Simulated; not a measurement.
# Au2LaAl3, r2SCAN: a self-consistent calculation at fixed positions

Program: an electronic-structure code (development build), plane waves with its own PAW datasets. The cell is a known structure type with other elements put in, then strained and with its atoms displaced. It was generated, and needn't be a real material.

## Input

Lengths are in Å, energies in eV and positions fractional. Keys for the starting density, mixing and convergence are left out.

```yaml
crystal:
  lattice:
    - [5.697203, -0.026086, 0.012629]
    - [-2.871193, 4.989022, 0.035065]
    - [0.009691, 0.036665, 4.351255]
  atoms:
    - { symbol: Au, position: [0.337278, 0.672465, 0.026537] }
    - { symbol: Au, position: [0.658622, 0.310052, 0.006539] }
    - { symbol: La, position: [0.985957, 0.006145, 0.97377] }
    - { symbol: Al, position: [0.529538, 0.985637, 0.49973] }
    - { symbol: Al, position: [0.510975, 0.513707, 0.481613] }
    - { symbol: Al, position: [0.976465, 0.504513, 0.524494] }
kpoints:
  mp_grid: { grid: [4, 4, 4], shift: [0.5, 0.5, 0.5] }
magnetization:
  spin_polarized: false
scf:
  occupations: { method: gaussian, width: 0.1809 }
  lower_state_search: "off"
hamiltonian:
  pseudopotentials: { kind: paw }
  xc: r2scan
basis:
  ecutwfc: 500
```

## Result

- Free energy: -34216.7521 eV per cell, -5702.7920 eV per atom (its zero depends on the PAW datasets)
- Energy extrapolated to zero smearing: -34216.7374 eV per cell
- Valence electrons: 58
- k-points at the start of the run: 32
- Spin: not polarised

Electrons near each atom are the smooth valence density's integral over a sphere (radii in Å: Au 1.40, La 1.40, Al 1.40). The spheres may overlap, only waves up to 11 Å⁻¹ are summed, and the values aren't ionic charges.

| Atom | Electrons |
|---|---|
| Au 1 | 18.01 |
| Au 2 | 18.01 |
| La 3 | 8.15 |
| Al 4 | 2.15 |
| Al 5 | 2.11 |
| Al 6 | 2.09 |

Long-wave Fourier components of the smooth valence density, as its integral over the cell times exp(-iG·r), in electrons:

| h k l | d, Å | Re | Im |
|---|---|---|---|
| 0 1 0 | 4.975 | -7.63 | -0.65 |
| 1 -1 0 | 4.964 | -11.6 | 1.87 |
| 1 0 0 | 4.925 | -11.2 | 1.14 |
| 0 0 1 | 4.351 | 31.9 | -1.98 |
| 0 1 1 | 3.303 | -3.90 | 0.84 |
| 1 0 1 | 3.280 | -9.66 | 2.37 |
| 1 -1 -1 | 3.279 | -9.91 | -1.01 |
| 1 -1 1 | 3.265 | -7.28 | 2.83 |
| 0 1 -1 | 3.248 | -6.75 | -2.94 |
| 1 0 -1 | 3.241 | -6.76 | -2.25 |
| 1 -2 0 | 2.878 | 25.4 | -1.39 |
| 1 1 0 | 2.855 | 25.3 | 1.61 |
| 2 -1 0 | 2.849 | 25.3 | -0.18 |
| 0 2 0 | 2.488 | -9.54 | -1.58 |

This state isn't known to be the ground state.
